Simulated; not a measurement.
# Tb4Se8Cu4, a composed functional: a self-consistent calculation at fixed positions

Program: an electronic-structure code (development build), plane waves with its own PAW datasets. The cell is a known structure type with other elements put in, at an estimated volume. It was generated, and needn't be a real material.

## Input

Lengths are in Å, energies in eV and positions fractional. Keys for the starting density, mixing and convergence are left out.

```yaml
crystal:
  lattice:
    - [6.833847, 0.0, 0.0]
    - [0.0, 13.717431, 0.0]
    - [0.0, 0.0, 4.148056]
  atoms:
    - { symbol: Tb, position: [0.2897, 0.1293, 0.231] }
    - { symbol: Tb, position: [0.2103, 0.8707, 0.731] }
    - { symbol: Tb, position: [0.7897, 0.3707, 0.769] }
    - { symbol: Tb, position: [0.7103, 0.6293, 0.269] }
    - { symbol: Se, position: [0.4849, 0.0268, 0.7319] }
    - { symbol: Se, position: [0.0151, 0.9732, 0.2319] }
    - { symbol: Se, position: [0.9849, 0.4732, 0.2681] }
    - { symbol: Se, position: [0.5151, 0.5268, 0.7681] }
    - { symbol: Se, position: [0.0888, 0.228, 0.7366] }
    - { symbol: Se, position: [0.4112, 0.772, 0.2366] }
    - { symbol: Se, position: [0.5888, 0.272, 0.2634] }
    - { symbol: Se, position: [0.9112, 0.728, 0.7634] }
    - { symbol: Cu, position: [0.295, 0.3783, 0.0002] }
    - { symbol: Cu, position: [0.205, 0.6217, 0.5002] }
    - { symbol: Cu, position: [0.795, 0.1217, 0.9998] }
    - { symbol: Cu, position: [0.705, 0.8783, 0.4998] }
kpoints:
  mp_grid: { grid: [3, 2, 4], shift: [0.0, 0.5, 0.0] }
magnetization:
  spin_polarized: false
scf:
  occupations: { method: fermi_dirac }
  lower_state_search: standard
hamiltonian:
  pseudopotentials: { kind: paw }
  xc: { exchange: r2scan, correlation: pbesol }
basis:
  ecutwfc: 500
```

## Result

- Free energy: -110288.6291 eV per cell, -6893.0393 eV per atom (its zero depends on the PAW datasets)
- Valence electrons: 280
- Spin: not polarised

Electrons near each atom are the smooth valence density's integral over a sphere (radii in Å: Tb 1.40, Se 1.40, Cu 1.40). The spheres may overlap, only waves up to 11 Å⁻¹ are summed, and the values aren't ionic charges.

| Atom | Electrons |
|---|---|
| Tb 1 | 16.72 |
| Tb 2 | 16.72 |
| Tb 3 | 16.72 |
| Tb 4 | 16.72 |
| Se 5 | 15.16 |
| Se 6 | 15.16 |
| Se 7 | 15.16 |
| Se 8 | 15.16 |
| Se 9 | 15.16 |
| Se 10 | 15.16 |
| Se 11 | 15.16 |
| Se 12 | 15.16 |
| Cu 13 | 18.06 |
| Cu 14 | 18.06 |
| Cu 15 | 18.06 |
| Cu 16 | 18.06 |

Long-wave Fourier components of the smooth valence density, as its integral over the cell times exp(-iG·r), in electrons:

| h k l | d, Å | Re | Im |
|---|---|---|---|
| 0 2 0 | 6.859 | -1.71 | 0.00 |
| 1 1 0 | 6.117 | 0.00 | -4.19 |
| 1 -1 0 | 6.117 | 0.00 | -4.19 |
| 1 2 0 | 4.841 | 0.00 | 1.31 |
| 1 -2 0 | 4.841 | 0.00 | -1.31 |
| 0 1 1 | 3.970 | 0.00 | -44.2 |
| 0 1 -1 | 3.970 | 0.00 | -44.2 |
| 1 3 0 | 3.800 | 0.00 | 5.71 |
| 1 -3 0 | 3.800 | 0.00 | 5.71 |
| 0 2 1 | 3.549 | -22.1 | 0.00 |
| 0 2 -1 | 3.549 | 22.1 | 0.00 |
| 1 0 1 | 3.546 | 0.00 | 5.73 |
| 1 0 -1 | 3.546 | 0.00 | -5.73 |
| 1 1 1 | 3.433 | 16.2 | 9.85 |

This state isn't known to be the ground state.
